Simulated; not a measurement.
# Rb3F6Tl, r2SCAN: a self-consistent calculation at fixed positions

Program: an electronic-structure code (development build), plane waves with its own PAW datasets. The cell matches entry 1529657 of the Crystallography Open Database, at 1.008 times its volume per atom.

## Input

Lengths are in Å, energies in eV and positions fractional. Keys for the starting density, mixing and convergence are left out.

```yaml
crystal:
  lattice:
    - [-3.27335552, 3.27335552, 4.72706624]
    - [3.27335552, -3.27335552, 4.72706624]
    - [3.27335552, 3.27335552, -4.72706624]
  atoms:
    - { symbol: Rb, position: [0.5, 0.5, 0.0] }
    - { symbol: F, position: [0.21, 0.21, 0.0] }
    - { symbol: F, position: [0.79, 0.79, 0.0] }
    - { symbol: Rb, position: [0.75, 0.25, 0.5] }
    - { symbol: Rb, position: [0.25, 0.75, 0.5] }
    - { symbol: F, position: [0.0, 0.29, 0.29] }
    - { symbol: F, position: [0.29, 0.0, 0.29] }
    - { symbol: F, position: [0.0, 0.71, 0.71] }
    - { symbol: F, position: [0.71, 0.0, 0.71] }
    - { symbol: Tl, position: [0.0, 0.0, 0.0] }
kpoints:
  mp_grid: { grid: [4, 4, 4], shift: [0.0, 0.0, 0.0] }
magnetization:
  spin_polarized: false
scf:
  occupations: { method: fermi_dirac }
  lower_state_search: "off"
hamiltonian:
  pseudopotentials: { kind: paw }
  xc: r2scan
basis:
  ecutwfc: 500
```

## Result

- Free energy: -26155.6214 eV per cell, -2615.5621 eV per atom (its zero depends on the PAW datasets)
- Energy extrapolated to zero smearing: -26155.6214 eV per cell
- Valence electrons: 82
- k-points at the start of the run: 13
- Spin: not polarised

Electrons near each atom are the smooth valence density's integral over a sphere (radii in Å: Rb 1.40, F 0.96, Tl 1.40). The spheres may overlap, only waves up to 11 Å⁻¹ are summed, and the values aren't ionic charges.

| Atom | Electrons |
|---|---|
| Rb 1 | 7.44 |
| F 2 | 6.79 |
| F 3 | 6.79 |
| Rb 4 | 7.47 |
| Rb 5 | 7.47 |
| F 6 | 6.83 |
| F 7 | 6.83 |
| F 8 | 6.83 |
| F 9 | 6.83 |
| Tl 10 | 12.64 |

Long-wave Fourier components of the smooth valence density, as its integral over the cell times exp(-iG·r), in electrons:

| h k l | d, Å | Re | Im |
|---|---|---|---|
| 0 1 0 | 5.382 | 16.8 | 0.00 |
| 0 1 -1 | 5.382 | 16.8 | 0.00 |
| 1 0 0 | 5.382 | 16.8 | 0.00 |
| 1 0 -1 | 5.382 | 16.8 | 0.00 |
| 1 1 -1 | 4.727 | 18.0 | 0.00 |
| 0 0 1 | 4.629 | 9.71 | 0.00 |
| 1 -1 0 | 4.629 | 9.71 | 0.00 |
| 0 2 -1 | 3.307 | 5.48 | 0.00 |
| 1 1 0 | 3.307 | 5.48 | 0.00 |
| 1 1 -2 | 3.307 | 5.48 | 0.00 |
| 2 0 -1 | 3.307 | 5.48 | 0.00 |
| 1 -1 1 | 3.273 | 34.7 | 0.00 |
| 1 -1 -1 | 3.273 | 34.7 | 0.00 |
| 1 2 -2 | 2.840 | 3.39 | 0.00 |

This state isn't known to be the ground state.
